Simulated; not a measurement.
# Ga2CaAl2, r2SCAN: a self-consistent calculation at fixed positions

Program: an electronic-structure code (development build), plane waves with its own PAW datasets. The cell is disordered. It was generated, and needn't be a real material.

## Input

Lengths are in Å, energies in eV and positions fractional. Keys for the starting density, mixing and convergence are left out.

```yaml
crystal:
  lattice:
    - [5.186734, 0.593089, 0.307325]
    - [0.927884, 5.89302, -0.499344]
    - [-0.575387, 0.085228, 3.784333]
  atoms:
    - { symbol: Ga, position: [0.635417, 0.18597, 0.515237] }
    - { symbol: Ga, position: [0.26649, 0.229676, 0.976567] }
    - { symbol: Ca, position: [0.594861, 0.687909, 0.999976] }
    - { symbol: Al, position: [0.140413, 0.968321, 0.427559] }
    - { symbol: Al, position: [0.104543, 0.543906, 0.498945] }
kpoints:
  mp_grid: { grid: [4, 3, 5], shift: [0.0, 0.0, 0.0] }
magnetization:
  spin_polarized: false
scf:
  occupations: { method: fermi_dirac, width: 0.1024 }
  lower_state_search: "off"
hamiltonian:
  pseudopotentials: { kind: paw }
  xc: r2scan
basis:
  ecutwfc: 500
```

## Result

- Free energy: -10483.2472 eV per cell, -2096.6494 eV per atom (its zero depends on the PAW datasets)
- Energy extrapolated to zero smearing: -10483.1946 eV per cell
- Valence electrons: 42
- k-points at the start of the run: 31
- Spin: not polarised

Electrons near each atom are the smooth valence density's integral over a sphere (radii in Å: Ga 1.40, Ca 1.40, Al 1.40). The spheres may overlap, only waves up to 11 Å⁻¹ are summed, and the values aren't ionic charges.

| Atom | Electrons |
|---|---|
| Ga 1 | 11.89 |
| Ga 2 | 12.14 |
| Ca 3 | 8.40 |
| Al 4 | 2.01 |
| Al 5 | 1.97 |

Long-wave Fourier components of the smooth valence density, as the integral over the cell of the density times exp(-iG·r), in electrons:

| h k l | d, Å | Re | Im |
|---|---|---|---|
| 0 1 0 | 5.768 | 2.94 | -13.7 |
| 1 0 0 | 5.037 | -12.5 | -0.75 |
| 1 1 0 | 4.389 | -7.29 | 2.59 |
| 0 0 1 | 3.806 | 4.51 | 1.99 |
| 1 -1 0 | 3.390 | 4.92 | -2.26 |
| 0 1 -1 | 3.273 | -6.97 | 4.22 |
| 1 0 -1 | 3.143 | -0.90 | -11.3 |
| 0 1 1 | 3.088 | -2.28 | 4.60 |
| 1 1 -1 | 3.043 | -13.4 | -13.0 |
| 1 0 1 | 2.940 | 0.39 | -12.8 |
| 0 2 0 | 2.884 | -17.9 | -12.5 |
| 1 2 0 | 2.834 | 13.1 | 8.80 |
| 1 1 1 | 2.732 | -14.1 | -14.0 |
| 2 1 0 | 2.560 | -3.86 | 9.37 |

This state isn't known to be the ground state.
